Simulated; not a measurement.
# ZrNi, a composed functional: a self-consistent calculation at fixed positions

Program: an electronic-structure code (development build), plane waves with its own PAW datasets. The cell is a known structure type with other elements put in, at an estimated volume. It was generated, and needn't be a real material.

## Input

Lengths are in Å, energies in eV and positions fractional. Keys for the starting density, mixing and convergence are left out.

```yaml
crystal:
  lattice:
    - [3.037179, 0.0, 0.0]
    - [0.0, 3.037179, 0.0]
    - [0.0, 0.0, 3.037179]
  atoms:
    - { symbol: Zr, position: [0.5, 0.5, 0.5] }
    - { symbol: Ni, position: [0.0, 0.0, 0.0] }
kpoints:
  mp_grid: { grid: [6, 6, 6], shift: [0.0, 0.0, 0.0] }
magnetization:
  spin_polarized: false
scf:
  occupations: { method: fermi_dirac, width: 0.0896 }
  lower_state_search: "off"
hamiltonian:
  pseudopotentials: { kind: paw }
  xc: { exchange: { b88: 0.25, rpw86: 0.75 }, correlation: pbe }
basis:
  ecutwfc: 420
```

## Result

- Free energy: -10079.2546 eV per cell, -5039.6273 eV per atom (its zero depends on the PAW datasets)
- Energy extrapolated to zero smearing: -10079.2197 eV per cell
- Valence electrons: 30
- k-points at the start of the run: 20
- Spin: not polarised

Electrons near each atom are the smooth valence density's integral over a sphere (radii in Å: Zr 1.40, Ni 1.38). The spheres may overlap, only waves up to 11 Å⁻¹ are summed, and the values aren't ionic charges.

| Atom | Electrons |
|---|---|
| Zr 1 | 10.52 |
| Ni 2 | 18.08 |

Long-wave Fourier components of the smooth valence density, as the integral over the cell of the density times exp(-iG·r), in electrons:

| h k l | d, Å | Re | Im |
|---|---|---|---|
| 0 0 1 | 3.037 | 7.69 | 0.00 |
| 0 1 0 | 3.037 | 7.69 | 0.00 |
| 1 0 0 | 3.037 | 7.69 | 0.00 |
| 0 1 1 | 2.148 | 14.7 | 0.00 |
| 0 1 -1 | 2.148 | 14.7 | 0.00 |
| 1 0 1 | 2.148 | 14.7 | 0.00 |
| 1 0 -1 | 2.148 | 14.7 | 0.00 |
| 1 1 0 | 2.148 | 14.7 | 0.00 |
| 1 -1 0 | 2.148 | 14.7 | 0.00 |
| 1 1 1 | 1.754 | 6.85 | 0.00 |
| 1 1 -1 | 1.754 | 6.85 | 0.00 |
| 1 -1 1 | 1.754 | 6.85 | 0.00 |
| 1 -1 -1 | 1.754 | 6.85 | 0.00 |
| 0 0 2 | 1.519 | 9.39 | 0.00 |

This state isn't known to be the ground state. Spin polarisation was switched off, and a magnetic state may lie much lower.
